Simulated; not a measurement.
# B2Fe2Ho, PBE: a self-consistent calculation at fixed positions

Program: an electronic-structure code (development build), plane waves with its own PAW datasets. The cell is disordered. It was generated, and needn't be a real material.

## Input

Lengths are in Å, energies in eV and positions fractional. Keys for the starting density, mixing and convergence are left out.

```yaml
crystal:
  lattice:
    - [3.666132, -0.062084, 0.559696]
    - [0.578448, 4.645824, -0.408378]
    - [-0.015033, 0.121413, 3.799357]
  atoms:
    - { symbol: B, position: [0.351362, 0.511037, 0.012279] }
    - { symbol: B, position: [0.66122, 0.812684, 0.522657] }
    - { symbol: Fe, position: [0.841012, 0.694904, 0.964986] }
    - { symbol: Fe, position: [0.1876, 0.857293, 0.379486] }
    - { symbol: Ho, position: [0.684895, 0.307717, 0.45057] }
kpoints:
  mp_grid: { grid: [5, 4, 5], shift: [0.5, 0.5, 0.5] }
magnetization:
  spin_polarized: false
scf:
  occupations: { method: fermi_dirac }
  lower_state_search: "off"
hamiltonian:
  pseudopotentials: { kind: paw }
  xc: pbe
basis:
  ecutwfc: 420
```

## Result

- Free energy: -20587.6950 eV per cell, -4117.5390 eV per atom (its zero depends on the PAW datasets)
- Energy extrapolated to zero smearing: -20587.3403 eV per cell
- Valence electrons: 59
- k-points at the start of the run: 50
- Spin: not polarised

Electrons near each atom are the smooth valence density's integral over a sphere (radii in Å: B 1.15, Fe 1.40, Ho 1.40). The spheres may overlap, only waves up to 11 Å⁻¹ are summed, and the values aren't ionic charges.

| Atom | Electrons |
|---|---|
| B 1 | 2.88 |
| B 2 | 3.27 |
| Fe 3 | 16.40 |
| Fe 4 | 16.34 |
| Ho 5 | 19.32 |

Long-wave Fourier components of the smooth valence density, as its integral over the cell times exp(-iG·r), in electrons:

| h k l | d, Å | Re | Im |
|---|---|---|---|
| 0 1 0 | 4.668 | -3.50 | 9.97 |
| 0 0 1 | 3.751 | -11.6 | -10.6 |
| 1 0 0 | 3.650 | 3.51 | 13.1 |
| 0 1 -1 | 3.030 | -6.16 | 19.0 |
| 1 1 0 | 3.028 | 13.0 | 0.83 |
| 1 0 1 | 2.841 | 2.05 | 2.93 |
| 0 1 1 | 2.829 | -6.22 | 10.3 |
| 1 -1 0 | 2.744 | -6.45 | -25.0 |
| 1 1 1 | 2.455 | -28.1 | -8.03 |
| 1 0 -1 | 2.437 | 11.9 | 3.30 |
| 1 -1 1 | 2.400 | 10.4 | 13.2 |
| 0 2 0 | 2.334 | -17.5 | 11.0 |
| 1 1 -1 | 2.268 | -22.5 | 15.7 |
| 1 -1 -1 | 2.066 | 20.5 | -1.05 |

This state isn't known to be the ground state.
